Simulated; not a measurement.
# Gd2PtSi4Al6, PBE: a self-consistent calculation at fixed positions

Program: an electronic-structure code (development build), plane waves with its own PAW datasets. The cell is strained, with displaced atoms. It was generated, and needn't be a real material.

## Input

Lengths are in Å, energies in eV and positions fractional. Keys for the starting density, mixing and convergence are left out.

```yaml
crystal:
  lattice:
    - [4.231526, -0.021932, -0.279221]
    - [-2.134757, 3.584279, 0.14216]
    - [-3.263585, 1.214104, 17.800585]
  atoms:
    - { symbol: Gd, position: [0.39767, 0.568177, 0.29769] }
    - { symbol: Gd, position: [0.494015, 0.37203, 0.693151] }
    - { symbol: Pt, position: [0.972031, 0.940602, 0.016429] }
    - { symbol: Si, position: [0.106895, 0.856377, 0.409347] }
    - { symbol: Si, position: [0.859184, 0.170995, 0.60893] }
    - { symbol: Si, position: [0.745568, 0.31027, 0.20263] }
    - { symbol: Si, position: [0.341673, 0.7522, 0.798898] }
    - { symbol: Al, position: [0.810506, 0.201463, 0.438871] }
    - { symbol: Al, position: [0.147987, 0.780277, 0.550355] }
    - { symbol: Al, position: [0.657083, 0.318849, 0.037096] }
    - { symbol: Al, position: [0.278802, 0.680803, 0.946649] }
    - { symbol: Al, position: [0.004964, 0.849914, 0.147576] }
    - { symbol: Al, position: [0.934441, 0.080078, 0.842608] }
kpoints:
  mp_grid: { grid: [5, 5, 1], shift: [0.0, 0.0, 0.0] }
magnetization:
  spin_polarized: false
scf:
  occupations: { method: fermi_dirac }
  lower_state_search: "off"
hamiltonian:
  pseudopotentials: { kind: paw }
  xc: pbe
basis:
  ecutwfc: 420
```

## Result

- Free energy: -36944.1244 eV per cell, -2841.8557 eV per atom (its zero depends on the PAW datasets)
- Energy extrapolated to zero smearing: -36943.2454 eV per cell
- Valence electrons: 88
- k-points at the start of the run: 13
- Spin: not polarised

Electrons near each atom are the smooth valence density's integral over a sphere (radii in Å: Gd 1.40, Pt 1.40, Si 1.40, Al 1.40). The spheres may overlap, only waves up to 11 Å⁻¹ are summed, and the values aren't ionic charges.

| Atom | Electrons |
|---|---|
| Gd 1 | 15.89 |
| Gd 2 | 15.97 |
| Pt 3 | 17.38 |
| Si 4 | 3.51 |
| Si 5 | 3.49 |
| Si 6 | 3.53 |
| Si 7 | 3.51 |
| Al 8 | 2.13 |
| Al 9 | 2.13 |
| Al 10 | 2.55 |
| Al 11 | 2.07 |
| Al 12 | 2.49 |
| Al 13 | 2.18 |

Long-wave Fourier components of the smooth valence density, as its integral over the cell times exp(-iG·r), in electrons:

| h k l | d, Å | Re | Im |
|---|---|---|---|
| 0 0 1 | 17.547 | 5.72 | -1.61 |
| 0 0 2 | 8.773 | -7.09 | -4.66 |
| 0 0 3 | 5.849 | 34.2 | -2.99 |
| 0 0 4 | 4.387 | 17.3 | -4.05 |
| 1 -1 -1 | 3.660 | -5.20 | -3.73 |
| 1 0 -1 | 3.629 | 20.6 | 8.75 |
| 1 -1 -2 | 3.615 | 13.5 | -1.33 |
| 1 0 0 | 3.572 | -5.88 | -4.63 |
| 0 1 0 | 3.565 | -5.49 | 1.22 |
| 1 -1 0 | 3.552 | 21.6 | -0.56 |
| 0 1 1 | 3.541 | 27.4 | 8.59 |
| 1 0 -2 | 3.536 | 22.4 | 8.41 |
| 0 0 5 | 3.509 | -5.62 | -10.5 |
| 0 1 -1 | 3.448 | 3.73 | 4.09 |

This state isn't known to be the ground state.
